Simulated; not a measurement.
# Ge6Lu6Ir4, PBE: a self-consistent calculation at fixed positions

Program: an electronic-structure code (development build), plane waves with its own PAW datasets. The cell is strained, with displaced atoms. It was generated, and needn't be a real material.

## Input

Lengths are in Å, energies in eV and positions fractional. Keys for the starting density, mixing and convergence are left out.

```yaml
crystal:
  lattice:
    - [4.28315, -0.009283, 0.004705]
    - [2.152665, -5.110511, 0.011997]
    - [-0.015431, 0.026477, -14.002725]
  atoms:
    - { symbol: Ge, position: [0.912491, 0.265901, 0.748074] }
    - { symbol: Ge, position: [0.200424, 0.696749, 0.26045] }
    - { symbol: Lu, position: [0.410943, 0.187999, 0.90721] }
    - { symbol: Lu, position: [0.592207, 0.829033, 0.394472] }
    - { symbol: Lu, position: [0.590535, 0.818556, 0.110636] }
    - { symbol: Lu, position: [0.341172, 0.209173, 0.599054] }
    - { symbol: Ir, position: [0.81737, 0.513502, 0.880575] }
    - { symbol: Ir, position: [0.282648, 0.377491, 0.420368] }
    - { symbol: Ir, position: [0.28627, 0.366599, 0.117177] }
    - { symbol: Ir, position: [0.677162, 0.572778, 0.582043] }
    - { symbol: Ge, position: [0.158762, 0.683256, 0.982465] }
    - { symbol: Ge, position: [0.914973, 0.249037, 0.47068] }
    - { symbol: Ge, position: [0.782421, 0.268159, 0.040893] }
    - { symbol: Ge, position: [0.162646, 0.716923, 0.528315] }
    - { symbol: Lu, position: [0.072742, 0.746669, 0.734108] }
    - { symbol: Lu, position: [0.93395, 0.259257, 0.247333] }
kpoints:
  mp_grid: { grid: [5, 4, 2], shift: [0.5, 0.0, 0.5] }
magnetization:
  spin_polarized: false
scf:
  occupations: { method: fermi_dirac }
  lower_state_search: "off"
hamiltonian:
  pseudopotentials: { kind: paw }
  xc: pbe
basis:
  ecutwfc: 420
```

## Result

- Free energy: -161912.0892 eV per cell, -10119.5056 eV per atom (its zero depends on the PAW datasets)
- Energy extrapolated to zero smearing: -161911.9551 eV per cell
- Valence electrons: 302
- k-points at the start of the run: 20
- Spin: not polarised

Electrons near each atom are the smooth valence density's integral over a sphere (radii in Å: Ge 1.40, Lu 1.40, Ir 1.40). The spheres may overlap, only waves up to 11 Å⁻¹ are summed, and the values aren't ionic charges.

| Atom | Electrons |
|---|---|
| Ge 1 | 13.44 |
| Ge 2 | 13.13 |
| Lu 3 | 23.16 |
| Lu 4 | 22.99 |
| Lu 5 | 22.95 |
| Lu 6 | 23.25 |
| Ir 7 | 16.31 |
| Ir 8 | 16.57 |
| Ir 9 | 16.39 |
| Ir 10 | 16.45 |
| Ge 11 | 13.22 |
| Ge 12 | 14.08 |
| Ge 13 | 13.48 |
| Ge 14 | 13.88 |
| Lu 15 | 22.90 |
| Lu 16 | 23.01 |

Long-wave Fourier components of the smooth valence density, as its integral over the cell times exp(-iG·r), in electrons:

| h k l | d, Å | Re | Im |
|---|---|---|---|
| 0 0 1 | 14.003 | -7.68 | -4.76 |
| 0 0 2 | 7.001 | 21.6 | -8.50 |
| 0 1 0 | 5.106 | -28.9 | -17.0 |
| 0 1 -1 | 4.803 | -3.52 | -0.67 |
| 0 1 1 | 4.791 | 3.98 | -12.6 |
| 0 0 3 | 4.668 | -10.0 | -0.82 |
| 0 1 -2 | 4.133 | -8.44 | -8.80 |
| 0 1 2 | 4.118 | -2.33 | -6.37 |
| 1 1 0 | 3.956 | -29.4 | -5.04 |
| 1 0 0 | 3.944 | 6.02 | -15.3 |
| 1 1 -1 | 3.810 | 21.7 | 9.09 |
| 1 1 1 | 3.803 | -21.1 | 11.3 |
| 1 0 -1 | 3.796 | -13.5 | -2.91 |
| 1 0 1 | 3.795 | 3.38 | 25.1 |

This state isn't known to be the ground state.
